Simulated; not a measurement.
# Co4C4O12, PBE +U: a self-consistent calculation at fixed positions

Program: an electronic-structure code (development build), plane waves with its own PAW datasets. The cell is a known structure type with other elements put in, at an estimated volume. It was generated, and needn't be a real material.

## Input

Lengths are in Å, energies in eV and positions fractional. Keys for the starting density, mixing and convergence are left out.

```yaml
crystal:
  lattice:
    - [0.0, 7.7166167, 0.0]
    - [4.45519274, 0.0, 0.0]
    - [-2.22759637, 1.28610012, 4.82270065]
  atoms:
    - { symbol: Co, position: [0.0, 0.0, 0.0], spin: 3.0 }
    - { symbol: Co, position: [0.5, 0.5, 0.0], spin: 3.0 }
    - { symbol: Co, position: [0.25, 0.25, 0.5], spin: -3.0 }
    - { symbol: Co, position: [0.75, 0.75, 0.5], spin: -3.0 }
    - { symbol: C, position: [0.375, 0.875, 0.75] }
    - { symbol: C, position: [0.875, 0.375, 0.75] }
    - { symbol: C, position: [0.125, 0.625, 0.25] }
    - { symbol: C, position: [0.625, 0.125, 0.25] }
    - { symbol: O, position: [0.375, 0.1525, 0.75] }
    - { symbol: O, position: [0.875, 0.6525, 0.75] }
    - { symbol: O, position: [0.01375, 0.23625, 0.75] }
    - { symbol: O, position: [0.51375, 0.73625, 0.75] }
    - { symbol: O, position: [0.23625, 0.73625, 0.75] }
    - { symbol: O, position: [0.73625, 0.23625, 0.75] }
    - { symbol: O, position: [0.125, 0.3475, 0.25] }
    - { symbol: O, position: [0.625, 0.8475, 0.25] }
    - { symbol: O, position: [0.48625, 0.26375, 0.25] }
    - { symbol: O, position: [0.98625, 0.76375, 0.25] }
    - { symbol: O, position: [0.26375, 0.76375, 0.25] }
    - { symbol: O, position: [0.76375, 0.26375, 0.25] }
kpoints:
  mp_grid: { grid: [3, 5, 4], shift: [0.0, 0.5, 0.5] }
magnetization:
  spin_polarized: true
scf:
  occupations: { method: fermi_dirac, width: 0.019 }
hamiltonian:
  pseudopotentials: { kind: paw }
  xc: pbe
  hubbard:
    projectors: all-electron-ortho-atomic
    sites: [{ species: Co, l: d, u_eff: 5.83 }]
basis:
  ecutwfc: 420
```

## Result

- Free energy: -28303.0840 eV per cell, -1415.1542 eV per atom (its zero depends on the PAW datasets)
- Energy extrapolated to zero smearing: -28303.0840 eV per cell
- Valence electrons: 156
- k-points at the start of the run: 30
- Spin: collinear
- Total spin moment of the cell: about 0.0 μB

Electrons near each atom are the smooth valence density's integral over a sphere (radii in Å: Co 1.39, C 1.06, O 0.95). The spheres may overlap, only waves up to 11 Å⁻¹ are summed, and the values aren't ionic charges. The spin moments are the program's own, from other spheres that don't overlap.

| Atom | Electrons | Spin moment, μB |
|---|---|---|
| Co 1 | 16.80 | 2.58 |
| Co 2 | 16.80 | 2.58 |
| Co 3 | 16.80 | -2.58 |
| Co 4 | 16.80 | -2.58 |
| C 5 | 6.65 | 0.00 |
| C 6 | 6.65 | 0.00 |
| C 7 | 6.65 | 0.00 |
| C 8 | 6.65 | 0.00 |
| O 9 | 6.13 | 0.00 |
| O 10 | 6.13 | 0.00 |
| O 11 | 6.13 | 0.00 |
| O 12 | 6.13 | 0.00 |
| O 13 | 6.13 | 0.00 |
| O 14 | 6.13 | 0.00 |
| O 15 | 6.13 | 0.00 |
| O 16 | 6.13 | 0.00 |
| O 17 | 6.13 | 0.00 |
| O 18 | 6.13 | 0.00 |
| O 19 | 6.13 | 0.00 |
| O 20 | 6.13 | 0.00 |

Long-wave Fourier components of the smooth valence density, as its integral over the cell times exp(-iG·r), in electrons:

| h k l | d, Å | Re | Im |
|---|---|---|---|
| 1 1 -1 | 3.404 | 31.0 | 0.00 |
| 1 -1 0 | 3.404 | 31.0 | 0.00 |
| 2 0 1 | 3.404 | 31.0 | 0.00 |
| 2 0 -1 | 2.639 | 64.2 | 0.00 |
| 1 1 1 | 2.639 | 64.2 | 0.00 |
| 1 -1 2 | 2.639 | 64.2 | 0.00 |
| 0 0 2 | 2.411 | -7.61 | 0.00 |
| 0 2 -1 | 2.228 | 28.9 | 0.00 |
| 3 1 0 | 2.228 | 28.9 | 0.00 |
| 3 -1 1 | 2.228 | 28.9 | 0.00 |
| 0 2 0 | 2.022 | -28.7 | 0.00 |
| 0 2 -2 | 2.022 | 28.7 | 0.00 |
| 3 1 -1 | 2.022 | -28.7 | 0.00 |
| 3 -1 0 | 2.022 | 28.7 | 0.00 |

This state isn't known to be the ground state.
